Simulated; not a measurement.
# RuAu2Cl6, r2SCAN: a self-consistent calculation at fixed positions

Program: an electronic-structure code (development build), plane waves with its own PAW datasets. The cell is a known structure type with other elements put in, at an estimated volume. It was generated, and needn't be a real material.

## Input

Lengths are in Å, energies in eV and positions fractional. Keys for the starting density, mixing and convergence are left out.

```yaml
crystal:
  lattice:
    - [0.0, 4.598701, 4.598701]
    - [4.598701, 0.0, 4.598701]
    - [4.598701, 4.598701, 0.0]
  atoms:
    - { symbol: Ru, position: [0.0, 0.0, 0.0] }
    - { symbol: Au, position: [0.25, 0.25, 0.25] }
    - { symbol: Au, position: [0.75, 0.75, 0.75] }
    - { symbol: Cl, position: [0.777, 0.223, 0.223] }
    - { symbol: Cl, position: [0.223, 0.777, 0.223] }
    - { symbol: Cl, position: [0.223, 0.777, 0.777] }
    - { symbol: Cl, position: [0.777, 0.223, 0.777] }
    - { symbol: Cl, position: [0.223, 0.223, 0.777] }
    - { symbol: Cl, position: [0.777, 0.777, 0.223] }
kpoints:
  mp_grid: { grid: [4, 4, 4], shift: [0.0, 0.0, 0.0] }
magnetization:
  spin_polarized: false
scf:
  occupations: { method: fermi_dirac }
  lower_state_search: "off"
hamiltonian:
  pseudopotentials: { kind: paw }
  xc: r2scan
basis:
  ecutwfc: 500
```

## Result

- Free energy: -38716.0247 eV per cell, -4301.7805 eV per atom (its zero depends on the PAW datasets)
- Energy extrapolated to zero smearing: -38715.9277 eV per cell
- Valence electrons: 96
- k-points at the start of the run: 8
- Spin: not polarised

Electrons near each atom are the smooth valence density's integral over a sphere (radii in Å: Ru 1.40, Au 1.40, Cl 1.28). The spheres may overlap, only waves up to 11 Å⁻¹ are summed, and the values aren't ionic charges.

| Atom | Electrons |
|---|---|
| Ru 1 | 17.13 |
| Au 2 | 17.45 |
| Au 3 | 17.45 |
| Cl 4 | 6.47 |
| Cl 5 | 6.47 |
| Cl 6 | 6.47 |
| Cl 7 | 6.47 |
| Cl 8 | 6.47 |
| Cl 9 | 6.47 |

Long-wave Fourier components of the smooth valence density, as its integral over the cell times exp(-iG·r), in electrons:

| h k l | d, Å | Re | Im |
|---|---|---|---|
| 0 0 1 | 5.310 | 18.9 | 0.00 |
| 0 1 0 | 5.310 | 18.9 | 0.00 |
| 1 0 0 | 5.310 | 18.9 | 0.00 |
| 1 1 1 | 5.310 | 18.9 | 0.00 |
| 0 1 1 | 4.599 | -6.96 | 0.00 |
| 1 0 1 | 4.599 | -6.96 | 0.00 |
| 1 1 0 | 4.599 | -6.96 | 0.00 |
| 0 1 -1 | 3.252 | 28.4 | 0.00 |
| 1 0 -1 | 3.252 | 28.4 | 0.00 |
| 1 1 2 | 3.252 | 28.4 | 0.00 |
| 1 2 1 | 3.252 | 28.4 | 0.00 |
| 1 -1 0 | 3.252 | 28.4 | 0.00 |
| 2 1 1 | 3.252 | 28.4 | 0.00 |
| 0 1 2 | 2.773 | 7.98 | 0.00 |

This state isn't known to be the ground state.
